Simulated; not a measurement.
# Si2LuRh2, HSE06: a self-consistent calculation at fixed positions

Program: an electronic-structure code (development build), plane waves with its own PAW datasets. The cell is strained, with displaced atoms. It was generated, and needn't be a real material.

## Input

Lengths are in Å, energies in eV and positions fractional. Keys for the starting density, mixing and convergence are left out.

```yaml
crystal:
  lattice:
    - [0.017069, 3.968613, 0.002334]
    - [4.03908, 0.017069, 0.021609]
    - [2.001555, 1.989976, -4.908069]
  atoms:
    - { symbol: Si, position: [0.348699, 0.338402, 0.290078] }
    - { symbol: Si, position: [0.661844, 0.749925, 0.68688] }
    - { symbol: Lu, position: [0.962537, 0.962982, 0.029244] }
    - { symbol: Rh, position: [0.760384, 0.275438, 0.461614], spin: 1.0 }
    - { symbol: Rh, position: [0.295307, 0.758123, 0.49034], spin: 1.0 }
kpoints:
  mp_grid: { grid: [3, 3, 2], shift: [0, 0, 0] }
magnetization:
  spin_polarized: true
scf:
  occupations: { method: gaussian, width: 0.2722 }
hamiltonian:
  pseudopotentials: { kind: paw }
  xc: hse06
basis:
  ecutwfc: 420
```

## Result

The hybrid ran on the mesh above. Its free energy and density were then corrected to a 5×5×4 mesh, by adding the change that a PBE run showed between the two meshes.

- Free energy: -28817.4675 eV per cell, -5763.4935 eV per atom (its zero depends on the PAW datasets)
- Valence electrons: 67
- k-points at the start of the run: 10
- Spin: collinear, with every site's spin moment under 0.01 μB

Electrons near each atom are the smooth valence density's integral over a sphere (radii in Å: Si 1.40, Lu 1.40, Rh 1.40). The spheres may overlap, only waves up to 11 Å⁻¹ are summed, and the values aren't ionic charges.

| Atom | Electrons |
|---|---|
| Si 1 | 4.58 |
| Si 2 | 4.65 |
| Lu 3 | 22.81 |
| Rh 4 | 17.21 |
| Rh 5 | 17.07 |

Long-wave Fourier components of the smooth valence density, as its integral over the cell times exp(-iG·r), in electrons:

| h k l | d, Å | Re | Im |
|---|---|---|---|
| 0 0 1 | 4.920 | -8.66 | -8.25 |
| 0 1 0 | 3.751 | 16.4 | 4.87 |
| 0 1 1 | 3.722 | 15.3 | 1.52 |
| 1 0 0 | 3.682 | 13.9 | 5.02 |
| 1 0 1 | 3.679 | 21.9 | 0.79 |
| 1 1 1 | 2.843 | -2.65 | 6.87 |
| 1 -1 0 | 2.819 | -2.00 | 1.94 |
| 0 1 -1 | 2.559 | 17.8 | 5.20 |
| 0 1 2 | 2.533 | 18.4 | -1.75 |
| 1 0 -1 | 2.530 | 15.5 | 6.03 |
| 1 0 2 | 2.527 | 11.1 | -2.55 |
| 1 1 0 | 2.470 | 29.8 | 2.12 |
| 0 0 2 | 2.460 | 29.6 | -0.36 |
| 1 -1 1 | 2.453 | 31.2 | -1.57 |

This state isn't known to be the ground state.
